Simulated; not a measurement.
# Ba3SrZn2N4, r2SCAN: a self-consistent calculation at fixed positions

Program: an electronic-structure code (development build), plane waves with its own PAW datasets. The cell is a crystal's, with a point defect. It was generated, and needn't be a real material.

## Input

Lengths are in Å, energies in eV and positions fractional. Keys for the starting density, mixing and convergence are left out.

```yaml
crystal:
  lattice:
    - [-2.004016, 2.090634, 6.483238]
    - [4.09987, 0.049114, 0.013588]
    - [0.098229, 8.27996, 0.057503]
  atoms:
    - { symbol: Ba, position: [0.691952, 0.376239, 0.335379] }
    - { symbol: Sr, position: [0.700544, 0.355808, 0.817704] }
    - { symbol: Ba, position: [0.315913, 0.666332, 0.158198] }
    - { symbol: Ba, position: [0.317731, 0.653449, 0.659955] }
    - { symbol: Zn, position: [0.994325, 0.983729, 0.01008] }
    - { symbol: Zn, position: [0.990334, 0.988858, 0.502261] }
    - { symbol: "N", position: [0.282904, 0.152503, 0.93678] }
    - { symbol: "N", position: [0.279437, 0.124155, 0.433351] }
    - { symbol: "N", position: [0.728948, 0.871797, 0.579096] }
    - { symbol: "N", position: [0.719395, 0.861986, 0.056171] }
kpoints:
  mp_grid: { grid: [3, 5, 3], shift: [0.5, 0.5, 0.5] }
magnetization:
  spin_polarized: true
scf:
  occupations: { method: fermi_dirac }
hamiltonian:
  pseudopotentials: { kind: paw }
  xc: r2scan
total_charge: 1
basis:
  ecutwfc: 500
```

## Result

- Free energy: -29653.0106 eV per cell, -2965.3011 eV per atom (its zero depends on the PAW datasets)
- Energy extrapolated to zero smearing: -29652.9535 eV per cell
- Valence electrons: 83
- k-points at the start of the run: 23
- Spin: collinear
- Total spin moment of the cell: about -0.9 μB

Electrons near each atom are the smooth valence density's integral over a sphere (radii in Å: Ba 1.40, Sr 1.40, Zn 1.40, N 1.02). The spheres may overlap, only waves up to 11 Å⁻¹ are summed, and the values aren't ionic charges. The spin moments are the program's own, from other spheres that don't overlap.

| Atom | Electrons | Spin moment, μB |
|---|---|---|
| Ba 1 | 7.35 | 0.00 |
| Sr 2 | 7.97 | 0.00 |
| Ba 3 | 7.38 | -0.01 |
| Ba 4 | 7.37 | -0.01 |
| Zn 5 | 11.96 | -0.02 |
| Zn 6 | 12.23 | -0.02 |
| N 7 | 4.67 | -0.28 |
| N 8 | 4.69 | -0.24 |
| N 9 | 4.85 | -0.08 |
| N 10 | 4.73 | -0.12 |

Long-wave Fourier components of the smooth valence density, as its integral over the cell times exp(-iG·r), in electrons:

| h k l | d, Å | Re | Im |
|---|---|---|---|
| 0 0 1 | 7.853 | -0.26 | 0.76 |
| 1 0 0 | 6.475 | 6.84 | 1.99 |
| 1 0 1 | 6.017 | -1.73 | -1.09 |
| 1 0 -1 | 4.364 | 1.62 | 0.37 |
| 1 0 2 | 3.958 | 16.1 | -2.34 |
| 0 0 2 | 3.927 | 19.6 | -1.92 |
| 0 1 0 | 3.915 | 17.3 | 1.80 |
| 1 -1 0 | 3.901 | 18.5 | -1.83 |
| 0 1 1 | 3.677 | 1.09 | -0.72 |
| 1 -1 1 | 3.604 | -0.27 | -0.82 |
| 2 0 1 | 3.396 | 0.08 | -2.71 |
| 1 -1 -1 | 3.393 | 0.18 | 1.00 |
| 0 1 -1 | 3.353 | -1.45 | 0.98 |
| 2 0 0 | 3.237 | -9.47 | 2.45 |

This state isn't known to be the ground state.
